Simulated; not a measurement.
# Ca4Al8, PBE: a self-consistent calculation at fixed positions

Program: an electronic-structure code (development build), plane waves with its own PAW datasets. The cell is strained, with displaced atoms. It was generated, and needn't be a real material.

## Input

Lengths are in Å, energies in eV and positions fractional. Keys for the starting density, mixing and convergence are left out.

```yaml
crystal:
  lattice:
    - [-3.80087, 7.924273, 3.849986]
    - [3.99545, 0.041245, 3.962076]
    - [3.99108, 4.034434, 0.045616]
  atoms:
    - { symbol: Ca, position: [0.07174, 0.186389, 0.126101] }
    - { symbol: Ca, position: [0.566011, 0.685151, 0.132467] }
    - { symbol: Ca, position: [0.437355, 0.326486, 0.85616] }
    - { symbol: Ca, position: [0.933783, 0.822104, 0.890326] }
    - { symbol: Al, position: [0.248464, 0.749815, 0.496034] }
    - { symbol: Al, position: [0.751359, 0.240496, 0.495373] }
    - { symbol: Al, position: [0.000949, 0.501294, 0.497563] }
    - { symbol: Al, position: [0.501205, 0.999208, 0.494799] }
    - { symbol: Al, position: [0.25039, 0.748006, 0.997681] }
    - { symbol: Al, position: [0.744115, 0.243234, 0.007994] }
    - { symbol: Al, position: [0.243011, 0.240308, 0.506109] }
    - { symbol: Al, position: [0.751059, 0.766195, 0.48245] }
kpoints:
  mp_grid: { grid: [2, 4, 4], shift: [0.0, 0.0, 0.0] }
magnetization:
  spin_polarized: false
scf:
  occupations: { method: fermi_dirac }
  lower_state_search: "off"
hamiltonian:
  pseudopotentials: { kind: paw }
  xc: pbe
basis:
  ecutwfc: 420
```

## Result

- Free energy: -11571.2999 eV per cell, -964.2750 eV per atom (its zero depends on the PAW datasets)
- Energy extrapolated to zero smearing: -11571.2004 eV per cell
- Valence electrons: 64
- k-points at the start of the run: 20
- Spin: not polarised

Electrons near each atom are the smooth valence density's integral over a sphere (radii in Å: Ca 1.40, Al 1.40). The spheres may overlap, only waves up to 11 Å⁻¹ are summed, and the values aren't ionic charges.

| Atom | Electrons |
|---|---|
| Ca 1 | 8.55 |
| Ca 2 | 8.55 |
| Ca 3 | 8.54 |
| Ca 4 | 8.55 |
| Al 5 | 2.10 |
| Al 6 | 2.10 |
| Al 7 | 2.10 |
| Al 8 | 2.13 |
| Al 9 | 2.11 |
| Al 10 | 2.12 |
| Al 11 | 2.12 |
| Al 12 | 2.13 |

Long-wave Fourier components of the smooth valence density, as the integral over the cell of the density times exp(-iG·r), in electrons:

| h k l | d, Å | Re | Im |
|---|---|---|---|
| 1 0 0 | 8.958 | -0.14 | -0.11 |
| 0 1 1 | 4.820 | 1.40 | 0.31 |
| 1 0 1 | 4.819 | 1.60 | -0.49 |
| 0 1 0 | 4.755 | 0.19 | 0.10 |
| 1 1 1 | 4.629 | -14.9 | 1.18 |
| 1 -1 0 | 4.566 | 16.3 | 0.67 |
| 0 0 1 | 4.557 | 14.5 | -0.56 |
| 2 0 0 | 4.479 | 13.7 | -0.83 |
| 2 0 1 | 3.987 | -1.93 | 0.21 |
| 1 -1 -1 | 3.943 | 1.34 | -0.14 |
| 1 1 0 | 3.910 | 0.50 | 0.19 |
| 2 1 1 | 3.646 | 0.40 | 1.08 |
| 2 -1 0 | 3.612 | 0.05 | -0.31 |
| 1 0 -1 | 3.577 | 0.43 | 0.94 |

This state isn't known to be the ground state.
